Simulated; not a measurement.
# Nd2Pd2K2O6, a composed functional: a self-consistent calculation at fixed positions

Program: an electronic-structure code (development build), plane waves with its own PAW datasets. The cell matches entry 4307585 of the Crystallography Open Database, at 1.018 times its volume per atom.

## Input

Lengths are in Å, energies in eV and positions fractional. Keys for the starting density, mixing and convergence are left out.

```yaml
crystal:
  lattice:
    - [6.64204222, 1.98396639, 0.0]
    - [6.64204222, -1.98396639, 0.0]
    - [1.9154098, 0.0, -7.16341435]
  atoms:
    - { symbol: Nd, position: [0.65034, 0.65034, 0.92053] }
    - { symbol: Nd, position: [0.34966, 0.34966, 0.07947] }
    - { symbol: Pd, position: [0.00657, 0.00657, 0.22218] }
    - { symbol: Pd, position: [0.99343, 0.99343, 0.77782] }
    - { symbol: K, position: [0.35705, 0.35705, 0.56401] }
    - { symbol: K, position: [0.64295, 0.64295, 0.43599] }
    - { symbol: O, position: [0.8318, 0.8318, 0.8674] }
    - { symbol: O, position: [0.1682, 0.1682, 0.1326] }
    - { symbol: O, position: [0.4937, 0.4937, 0.8019] }
    - { symbol: O, position: [0.5063, 0.5063, 0.1981] }
    - { symbol: O, position: [0.1516, 0.1516, 0.7212] }
    - { symbol: O, position: [0.8484, 0.8484, 0.2788] }
kpoints:
  mp_grid: { grid: [5, 5, 3], shift: [0.0, 0.0, 0.5] }
magnetization:
  spin_polarized: false
scf:
  occupations: { method: cold, width: 0.0736 }
  lower_state_search: "off"
hamiltonian:
  pseudopotentials: { kind: paw }
  xc: { exchange: { rpw86: 0.15, rpbe: 0.85 }, correlation: lyp }
basis:
  ecutwfc: 420
```

## Result

- Free energy: -35169.8262 eV per cell, -2930.8188 eV per atom (its zero depends on the PAW datasets)
- Energy extrapolated to zero smearing: -35169.8148 eV per cell
- Valence electrons: 118
- k-points at the start of the run: 24
- Spin: not polarised

Electrons near each atom are the smooth valence density's integral over a sphere (radii in Å: Nd 1.40, Pd 1.40, K 1.40, O 0.95). The spheres may overlap, only waves up to 11 Å⁻¹ are summed, and the values aren't ionic charges.

| Atom | Electrons |
|---|---|
| Nd 1 | 11.52 |
| Nd 2 | 11.52 |
| Pd 3 | 17.67 |
| Pd 4 | 17.67 |
| K 5 | 7.88 |
| K 6 | 7.88 |
| O 7 | 5.65 |
| O 8 | 5.65 |
| O 9 | 5.74 |
| O 10 | 5.74 |
| O 11 | 5.64 |
| O 12 | 5.64 |

Long-wave Fourier components of the smooth valence density, as its integral over the cell times exp(-iG·r), in electrons:

| h k l | d, Å | Re | Im |
|---|---|---|---|
| 0 0 1 | 7.163 | 21.5 | 0.00 |
| 1 1 0 | 6.417 | 23.3 | 0.00 |
| 1 1 1 | 5.544 | 7.01 | 0.00 |
| 1 1 -1 | 4.263 | -0.64 | 0.00 |
| 0 1 0 | 3.791 | 10.4 | 0.00 |
| 1 0 0 | 3.791 | 10.4 | 0.00 |
| 0 0 2 | 3.582 | -25.9 | 0.00 |
| 1 1 2 | 3.541 | -25.2 | 0.00 |
| 0 1 1 | 3.462 | 0.56 | 0.00 |
| 1 0 1 | 3.462 | 0.56 | 0.00 |
| 2 2 1 | 3.259 | -2.85 | 0.00 |
| 0 1 -1 | 3.250 | 3.52 | 0.00 |
| 1 0 -1 | 3.250 | 3.52 | 0.00 |
| 2 2 0 | 3.208 | 0.46 | 0.00 |

A later search on this cell and these settings reached a state 1.6 meV per atom lower, so the state above isn't the ground state.
